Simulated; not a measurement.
# Si4O2N4, PBE: a self-consistent calculation at fixed positions

Program: an electronic-structure code (development build), plane waves with its own PAW datasets. The cell is strained, with displaced atoms. It was generated, and needn't be a real material.

## Input

Lengths are in Å, energies in eV and positions fractional. Keys for the starting density, mixing and convergence are left out.

```yaml
crystal:
  lattice:
    - [4.426402, 2.74788, -0.045566]
    - [4.389371, -2.688052, -0.068932]
    - [0.0626, -0.02064, -4.821741]
  atoms:
    - { symbol: Si, position: [0.355232, 0.013178, 0.727751] }
    - { symbol: Si, position: [0.641573, 0.965447, 0.235506] }
    - { symbol: Si, position: [0.948707, 0.685161, 0.760517] }
    - { symbol: Si, position: [0.033329, 0.345502, 0.180344] }
    - { symbol: O, position: [0.196157, 0.800896, 0.758943] }
    - { symbol: O, position: [0.748365, 0.228617, 0.258801] }
    - { symbol: "N", position: [0.340483, 0.11783, 0.335436] }
    - { symbol: "N", position: [0.65992, 0.900065, 0.905855] }
    - { symbol: "N", position: [0.931658, 0.612411, 0.353725] }
    - { symbol: "N", position: [0.110257, 0.367371, 0.866546] }
kpoints:
  mp_grid: { grid: [4, 4, 4], shift: [0.5, 0.0, 0.0] }
magnetization:
  spin_polarized: false
scf:
  occupations: { method: fermi_dirac }
  lower_state_search: "off"
hamiltonian:
  pseudopotentials: { kind: paw }
  xc: pbe
basis:
  ecutwfc: 420
```

## Result

- Free energy: -5218.5207 eV per cell, -521.8521 eV per atom (its zero depends on the PAW datasets)
- Energy extrapolated to zero smearing: -5218.5207 eV per cell
- Valence electrons: 48
- k-points at the start of the run: 32
- Spin: not polarised

Electrons near each atom are the smooth valence density's integral over a sphere (radii in Å: Si 1.40, O 0.95, N 1.02). The spheres may overlap, only waves up to 11 Å⁻¹ are summed, and the values aren't ionic charges.

| Atom | Electrons |
|---|---|
| Si 1 | 5.46 |
| Si 2 | 6.88 |
| Si 3 | 6.64 |
| Si 4 | 6.89 |
| O 5 | 5.94 |
| O 6 | 5.80 |
| N 7 | 5.49 |
| N 8 | 5.61 |
| N 9 | 5.32 |
| N 10 | 5.59 |

Long-wave Fourier components of the smooth valence density, as its integral over the cell times exp(-iG·r), in electrons:

| h k l | d, Å | Re | Im |
|---|---|---|---|
| 0 0 1 | 4.820 | 2.65 | -1.64 |
| 1 0 0 | 4.655 | 5.87 | -0.43 |
| 0 1 0 | 4.598 | 4.87 | -0.64 |
| 1 1 0 | 4.407 | -11.6 | 1.87 |
| 0 1 1 | 3.363 | -9.55 | 0.66 |
| 1 0 1 | 3.359 | 9.04 | 3.25 |
| 1 0 -1 | 3.338 | -9.17 | -0.49 |
| 1 1 1 | 3.295 | -1.63 | 2.09 |
| 0 1 -1 | 3.293 | 11.1 | -0.64 |
| 1 1 -1 | 3.211 | -1.99 | -0.89 |
| 1 -1 0 | 2.718 | -9.43 | -1.64 |
| 2 1 0 | 2.599 | -4.54 | 1.16 |
| 1 2 0 | 2.570 | -1.12 | 0.58 |
| 0 0 2 | 2.410 | -10.6 | 11.6 |

This state isn't known to be the ground state.
